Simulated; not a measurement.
# ReO6Cu2V, PBE +U: a self-consistent calculation at fixed positions

Program: an electronic-structure code (development build), plane waves with its own PAW datasets. The cell is a known structure type with other elements put in, at an estimated volume. It was generated, and needn't be a real material.

## Input

Lengths are in Å, energies in eV and positions fractional. Keys for the starting density, mixing and convergence are left out.

```yaml
crystal:
  lattice:
    - [0.0, 4.95959165, 0.0]
    - [4.95959165, 0.0, 0.0]
    - [2.47979632, 2.47979632, -3.55857445]
  atoms:
    - { symbol: Re, position: [0.5, 0.5, 0.0], spin: 2.0 }
    - { symbol: O, position: [0.257, 0.257, 0.486], spin: 0.0 }
    - { symbol: O, position: [0.743, 0.743, 0.514], spin: 0.0 }
    - { symbol: O, position: [0.2238, 0.2934, 0.0], spin: 0.0 }
    - { symbol: O, position: [0.2934, 0.7762, 0.0], spin: 0.0 }
    - { symbol: O, position: [0.7762, 0.7066, 0.0], spin: 0.0 }
    - { symbol: O, position: [0.7066, 0.2238, 0.0], spin: 0.0 }
    - { symbol: Cu, position: [0.75, 0.25, 0.5], spin: -1.0 }
    - { symbol: Cu, position: [0.25, 0.75, 0.5], spin: 1.0 }
    - { symbol: V, position: [0.0, 0.0, 0.0], spin: -2.0 }
kpoints:
  mp_grid: { grid: [5, 5, 5], shift: [0.0, 0.0, 0.0] }
magnetization:
  spin_polarized: true
scf:
  occupations: { method: fermi_dirac }
hamiltonian:
  pseudopotentials: { kind: paw }
  xc: pbe
  hubbard:
    projectors: atomic
    sites:
      - { species: Cu, l: d, u_eff: 5.96 }
      - { species: Re, l: d, u_eff: 2.8 }
      - { species: V, l: d, u_eff: 4.18 }
basis:
  ecutwfc: 420
```

## Result

- Free energy: -30418.7801 eV per cell, -3041.8780 eV per atom (its zero depends on the PAW datasets)
- Energy extrapolated to zero smearing: -30418.7519 eV per cell
- Valence electrons: 102
- k-points at the start of the run: 63 (the crystal's symmetry wasn't imposed)
- Spin: collinear
- Total spin moment of the cell: about -1.7 μB

Electrons near each atom are the smooth valence density's integral over a sphere (radii in Å: Re 1.40, O 0.95, Cu 1.40, V 1.40). The spheres may overlap, only waves up to 11 Å⁻¹ are summed, and the values aren't ionic charges. The spin moments are the program's own, from other spheres that don't overlap.

| Atom | Electrons | Spin moment, μB |
|---|---|---|
| Re 1 | 17.74 | -0.08 |
| O 2 | 6.01 | 0.01 |
| O 3 | 6.01 | 0.01 |
| O 4 | 6.02 | 0.01 |
| O 5 | 6.02 | 0.01 |
| O 6 | 6.02 | 0.01 |
| O 7 | 6.02 | 0.01 |
| Cu 8 | 18.28 | -0.01 |
| Cu 9 | 18.28 | -0.01 |
| V 10 | 14.59 | -1.10 |

Long-wave Fourier components of the smooth valence density, as its integral over the cell times exp(-iG·r), in electrons:

| h k l | d, Å | Re | Im |
|---|---|---|---|
| 0 1 1 | 4.069 | -1.98 | 0.00 |
| 1 0 1 | 4.069 | -2.00 | 0.00 |
| 0 1 0 | 4.069 | -2.00 | 0.00 |
| 1 0 0 | 4.069 | -2.00 | 0.00 |
| 0 0 1 | 3.559 | -2.86 | 0.00 |
| 1 -1 0 | 3.507 | -3.82 | 0.00 |
| 1 1 1 | 3.507 | -3.82 | 0.00 |
| 1 1 2 | 2.498 | 31.9 | 0.00 |
| 1 -1 1 | 2.498 | 31.9 | 0.00 |
| 1 -1 -1 | 2.498 | 32.0 | 0.00 |
| 1 1 0 | 2.498 | 31.9 | 0.00 |
| 0 2 1 | 2.480 | 34.0 | 0.00 |
| 2 0 1 | 2.480 | 34.0 | 0.00 |
| 0 1 2 | 2.140 | 1.22 | 0.00 |

This state isn't known to be the ground state.
